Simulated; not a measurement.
# Rh3ErBCuZr2Sb3, a composed functional: a self-consistent calculation at fixed positions

Program: an electronic-structure code (development build), plane waves with its own PAW datasets. The cell is a stack of two films. It was generated, and needn't be a real material.

## Input

Lengths are in Å, energies in eV and positions fractional. Keys for the starting density, mixing and convergence are left out.

```yaml
crystal:
  lattice:
    - [3.924759, 0.014893, -0.075721]
    - [-0.014893, -3.970682, 0.05581]
    - [-0.251133, -0.185096, 13.604197]
  atoms:
    - { symbol: Rh, position: [0.177759, 0.78813, 0.083637] }
    - { symbol: Rh, position: [0.676307, 0.293352, 0.083892] }
    - { symbol: Rh, position: [0.159906, 0.31073, 0.241226] }
    - { symbol: Er, position: [0.677737, 0.793703, 0.243675] }
    - { symbol: B, position: [0.152782, 0.297248, 0.08313] }
    - { symbol: Cu, position: [0.673847, 0.368033, 0.437882] }
    - { symbol: Zr, position: [0.185775, 0.348221, 0.885935] }
    - { symbol: Zr, position: [0.710982, 0.862241, 0.595284] }
    - { symbol: Sb, position: [0.215517, 0.851461, 0.441537] }
    - { symbol: Sb, position: [0.217618, 0.369106, 0.670906] }
    - { symbol: Sb, position: [0.688526, 0.884352, 0.81389] }
kpoints:
  mp_grid: { grid: [5, 5, 2], shift: [0.5, 0.5, 0.0] }
magnetization:
  spin_polarized: false
scf:
  occupations: { method: fermi_dirac, width: 0.0178 }
  lower_state_search: standard
hamiltonian:
  pseudopotentials: { kind: paw }
  xc: { exchange: r2scan, correlation: pbe }
basis:
  ecutwfc: 500
```

## Result

- Free energy: -66015.0179 eV per cell, -6001.3653 eV per atom (its zero depends on the PAW datasets)
- Energy extrapolated to zero smearing: -66015.0002 eV per cell
- Valence electrons: 164
- k-points at the start of the run: 26
- Spin: not polarised

Electrons near each atom are the smooth valence density's integral over a sphere (radii in Å: Rh 1.40, Er 1.40, B 1.15, Cu 1.40, Zr 1.40, Sb 1.40). The spheres may overlap, only waves up to 11 Å⁻¹ are summed, and the values aren't ionic charges.

| Atom | Electrons |
|---|---|
| Rh 1 | 16.62 |
| Rh 2 | 16.68 |
| Rh 3 | 16.38 |
| Er 4 | 20.12 |
| B 5 | 3.77 |
| Cu 6 | 18.47 |
| Zr 7 | 9.86 |
| Zr 8 | 10.03 |
| Sb 9 | 13.21 |
| Sb 10 | 13.30 |
| Sb 11 | 13.29 |

Long-wave Fourier components of the smooth valence density, as its integral over the cell times exp(-iG·r), in electrons:

| h k l | d, Å | Re | Im |
|---|---|---|---|
| 0 0 1 | 13.593 | 0.01 | -28.2 |
| 0 0 2 | 6.796 | -7.34 | -11.9 |
| 0 0 3 | 4.531 | -18.4 | -13.8 |
| 0 1 0 | 3.970 | -4.40 | -1.80 |
| 1 0 0 | 3.923 | -5.37 | 6.39 |
| 0 1 1 | 3.839 | 5.57 | 2.16 |
| 1 0 -1 | 3.807 | 1.08 | -8.22 |
| 0 1 -1 | 3.783 | -0.48 | -4.57 |
| 1 0 1 | 3.732 | 12.3 | -5.94 |
| 0 1 2 | 3.469 | -2.80 | -5.89 |
| 1 0 -2 | 3.454 | 5.45 | 2.97 |
| 0 0 4 | 3.398 | -0.38 | 4.80 |
| 0 1 -2 | 3.387 | -4.53 | -6.96 |
| 1 0 2 | 3.343 | -8.09 | -6.24 |

This state isn't known to be the ground state.
